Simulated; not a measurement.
# Li6Br2O2, a composed functional: a self-consistent calculation at fixed positions

Program: an electronic-structure code (development build), plane waves with its own PAW datasets. The cell is a slab in vacuum. It was generated, and needn't be a real material.

## Input

Lengths are in Å, energies in eV and positions fractional. Keys for the starting density, mixing and convergence are left out.

```yaml
crystal:
  lattice:
    - [4.121341, 0.0, 0.0]
    - [0.016677, -4.094858, 0.0]
    - [0.0, 0.0, 23.42850842]
  atoms:
    - { symbol: Li, position: [0.960719, 0.471606, 0.45021589] }
    - { symbol: Li, position: [0.023966, 0.492349, 0.62442458] }
    - { symbol: Li, position: [0.500677, 0.026058, 0.44329412] }
    - { symbol: Li, position: [0.534273, 0.996785, 0.63719415] }
    - { symbol: Li, position: [0.046476, 0.980823, 0.36861603] }
    - { symbol: Li, position: [0.983935, 0.981381, 0.52547372] }
    - { symbol: Br, position: [0.503191, 0.486671, 0.36280585] }
    - { symbol: Br, position: [0.498156, 0.501463, 0.53199018] }
    - { symbol: O, position: [0.005644, 0.993383, 0.45473663] }
    - { symbol: O, position: [0.964484, 0.017071, 0.63703425] }
kpoints:
  mp_grid: { grid: [5, 5, 1], shift: [0.0, 0.0, 0.0] }
magnetization:
  spin_polarized: false
scf:
  occupations: { method: fermi_dirac, width: 0.1429 }
  lower_state_search: "off"
hamiltonian:
  pseudopotentials: { kind: paw }
  xc: { exchange: { rpw86: 0.14, pbe: 0.86 }, correlation: pbe }
efield:
  axis: 3
  dipole_correction: true
basis:
  ecutwfc: 420
```

## Result

- Free energy: -7952.1219 eV per cell, -795.2122 eV per atom (its zero depends on the PAW datasets)
- Energy extrapolated to zero smearing: -7952.1195 eV per cell
- Valence electrons: 44
- k-points at the start of the run: 13
- Spin: not polarised

Electrons near each atom are the smooth valence density's integral over a sphere (radii in Å: Li 1.40, Br 1.40, O 0.95). The spheres may overlap, only waves up to 11 Å⁻¹ are summed, and the values aren't ionic charges.

| Atom | Electrons |
|---|---|
| Li 1 | 3.00 |
| Li 2 | 2.80 |
| Li 3 | 2.93 |
| Li 4 | 3.13 |
| Li 5 | 2.68 |
| Li 6 | 3.63 |
| Br 7 | 6.11 |
| Br 8 | 6.12 |
| O 9 | 5.69 |
| O 10 | 5.55 |

Long-wave Fourier components of the smooth valence density, as its integral over the cell times exp(-iG·r), in electrons:

| h k l | d, Å | Re | Im |
|---|---|---|---|
| 0 0 1 | 23.428 | -35.5 | -0.26 |
| 0 0 2 | 11.714 | 15.7 | 1.04 |
| 0 0 3 | 7.809 | 2.21 | -2.69 |
| 0 0 4 | 5.857 | -8.63 | 4.96 |
| 0 0 5 | 4.686 | 3.37 | -6.70 |
| 1 0 0 | 4.121 | 6.07 | 1.38 |
| 0 1 0 | 4.095 | 6.31 | -1.01 |
| 1 0 1 | 4.059 | -6.48 | 2.99 |
| 1 0 -1 | 4.059 | -3.76 | -5.00 |
| 0 1 1 | 4.034 | -4.84 | 4.68 |
| 0 1 -1 | 4.034 | -5.18 | -3.29 |
| 0 0 6 | 3.905 | 5.65 | 6.42 |
| 1 0 2 | 3.888 | 4.39 | -3.63 |
| 1 0 -2 | 3.888 | 1.00 | 4.02 |

This state isn't known to be the ground state.
